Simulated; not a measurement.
# YSi2Pt2, PBE: a self-consistent calculation at fixed positions

Program: an electronic-structure code (development build), plane waves with its own PAW datasets. The cell matches entry 1538208 of the Crystallography Open Database, at 0.995 times its volume per atom.

## Input

Lengths are in Å, energies in eV and positions fractional. Keys for the starting density, mixing and convergence are left out.

```yaml
crystal:
  lattice:
    - [0.0, 4.152511, 0.0]
    - [4.152511, 0.0, 0.0]
    - [2.076256, 2.076256, -4.8972]
  atoms:
    - { symbol: "Y", position: [0.0, 0.0, 0.0] }
    - { symbol: Si, position: [0.375, 0.375, 0.25] }
    - { symbol: Si, position: [0.625, 0.625, 0.75] }
    - { symbol: Pt, position: [0.75, 0.25, 0.5] }
    - { symbol: Pt, position: [0.25, 0.75, 0.5] }
kpoints:
  mp_grid: { grid: [5, 5, 4], shift: [0.0, 0.0, 0.5] }
magnetization:
  spin_polarized: false
scf:
  occupations: { method: fermi_dirac }
  lower_state_search: "off"
hamiltonian:
  pseudopotentials: { kind: paw }
  xc: pbe
basis:
  ecutwfc: 420
```

## Result

- Free energy: -30171.3523 eV per cell, -6034.2705 eV per atom (its zero depends on the PAW datasets)
- Energy extrapolated to zero smearing: -30171.3118 eV per cell
- Valence electrons: 55
- k-points at the start of the run: 30
- Spin: not polarised

Electrons near each atom are the smooth valence density's integral over a sphere (radii in Å: Y 1.40, Si 1.40, Pt 1.40). The spheres may overlap, only waves up to 11 Å⁻¹ are summed, and the values aren't ionic charges.

| Atom | Electrons |
|---|---|
| Y 1 | 8.85 |
| Si 2 | 3.93 |
| Si 3 | 3.93 |
| Pt 4 | 17.33 |
| Pt 5 | 17.33 |

Long-wave Fourier components of the smooth valence density, as its integral over the cell times exp(-iG·r), in electrons:

| h k l | d, Å | Re | Im |
|---|---|---|---|
| 0 0 1 | 4.897 | -21.4 | 0.00 |
| 0 1 0 | 3.823 | 4.05 | 0.00 |
| 0 1 1 | 3.823 | 4.06 | 0.00 |
| 1 0 0 | 3.823 | 4.05 | 0.00 |
| 1 0 1 | 3.823 | 4.06 | 0.00 |
| 1 1 1 | 2.936 | -14.2 | 0.00 |
| 1 -1 0 | 2.936 | -14.3 | 0.00 |
| 0 1 2 | 2.567 | 5.11 | 0.00 |
| 0 1 -1 | 2.567 | 5.10 | 0.00 |
| 1 0 2 | 2.567 | 5.11 | 0.00 |
| 1 0 -1 | 2.567 | 5.10 | 0.00 |
| 1 1 0 | 2.518 | 22.1 | 0.00 |
| 1 -1 1 | 2.518 | 22.1 | 0.00 |
| 1 -1 -1 | 2.518 | 22.1 | 0.00 |

This state isn't known to be the ground state.
